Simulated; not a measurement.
# Na4Hg2In2, r2SCAN: a self-consistent calculation at fixed positions

Program: an electronic-structure code (development build), plane waves with its own PAW datasets. The cell is a known structure type with other elements put in, then strained and with its atoms displaced. It was generated, and needn't be a real material.

## Input

Lengths are in Å, energies in eV and positions fractional. Keys for the starting density, mixing and convergence are left out.

```yaml
crystal:
  lattice:
    - [4.971785, -0.013557, 0.073108]
    - [-2.497634, 4.367599, -0.01778]
    - [0.148135, 0.043925, 10.179088]
  atoms:
    - { symbol: Na, position: [0.356337, 0.655592, 0.411569] }
    - { symbol: Na, position: [0.672378, 0.351217, 0.907727] }
    - { symbol: Na, position: [0.338291, 0.67915, 0.084925] }
    - { symbol: Na, position: [0.65376, 0.289323, 0.57951] }
    - { symbol: Hg, position: [0.037569, 0.988871, 0.234586] }
    - { symbol: Hg, position: [0.037766, 0.022664, 0.759709] }
    - { symbol: In, position: [0.307944, 0.656923, 0.740547] }
    - { symbol: In, position: [0.645503, 0.296043, 0.240016] }
kpoints:
  mp_grid: { grid: [4, 4, 2], shift: [0.5, 0.5, 0.5] }
magnetization:
  spin_polarized: false
scf:
  occupations: { method: methfessel_paxton, width: 0.1267 }
  lower_state_search: "off"
hamiltonian:
  pseudopotentials: { kind: paw }
  xc: r2scan
basis:
  ecutwfc: 500
```

## Result

- Free energy: -44835.0353 eV per cell, -5604.3794 eV per atom (its zero depends on the PAW datasets)
- Energy extrapolated to zero smearing: -44835.0313 eV per cell
- Valence electrons: 102
- k-points at the start of the run: 16
- Spin: not polarised

Electrons near each atom are the smooth valence density's integral over a sphere (radii in Å: Na 1.40, Hg 1.40, In 1.40). The spheres may overlap, only waves up to 11 Å⁻¹ are summed, and the values aren't ionic charges.

| Atom | Electrons |
|---|---|
| Na 1 | 8.24 |
| Na 2 | 8.26 |
| Na 3 | 8.26 |
| Na 4 | 8.24 |
| Hg 5 | 18.65 |
| Hg 6 | 18.63 |
| In 7 | 11.49 |
| In 8 | 11.51 |

Long-wave Fourier components of the smooth valence density, as its integral over the cell times exp(-iG·r), in electrons:

| h k l | d, Å | Re | Im |
|---|---|---|---|
| 0 0 1 | 10.175 | 2.81 | -0.03 |
| 0 0 2 | 5.088 | -39.6 | -3.01 |
| 0 1 0 | 4.361 | 9.53 | -2.69 |
| 1 -1 0 | 4.329 | 4.79 | -5.21 |
| 1 0 0 | 4.308 | 4.84 | -8.23 |
| 0 1 1 | 4.021 | 0.88 | -1.28 |
| 1 -1 1 | 4.014 | -2.85 | -2.91 |
| 1 0 1 | 4.010 | 7.03 | 2.96 |
| 0 1 -1 | 3.995 | 1.52 | 2.81 |
| 1 -1 -1 | 3.953 | 7.45 | -2.61 |
| 1 0 -1 | 3.925 | 0.08 | -2.77 |
| 0 0 3 | 3.392 | -7.73 | -0.46 |
| 1 0 2 | 3.337 | -26.6 | 7.45 |
| 1 -1 2 | 3.332 | -23.0 | 8.46 |

This state isn't known to be the ground state.
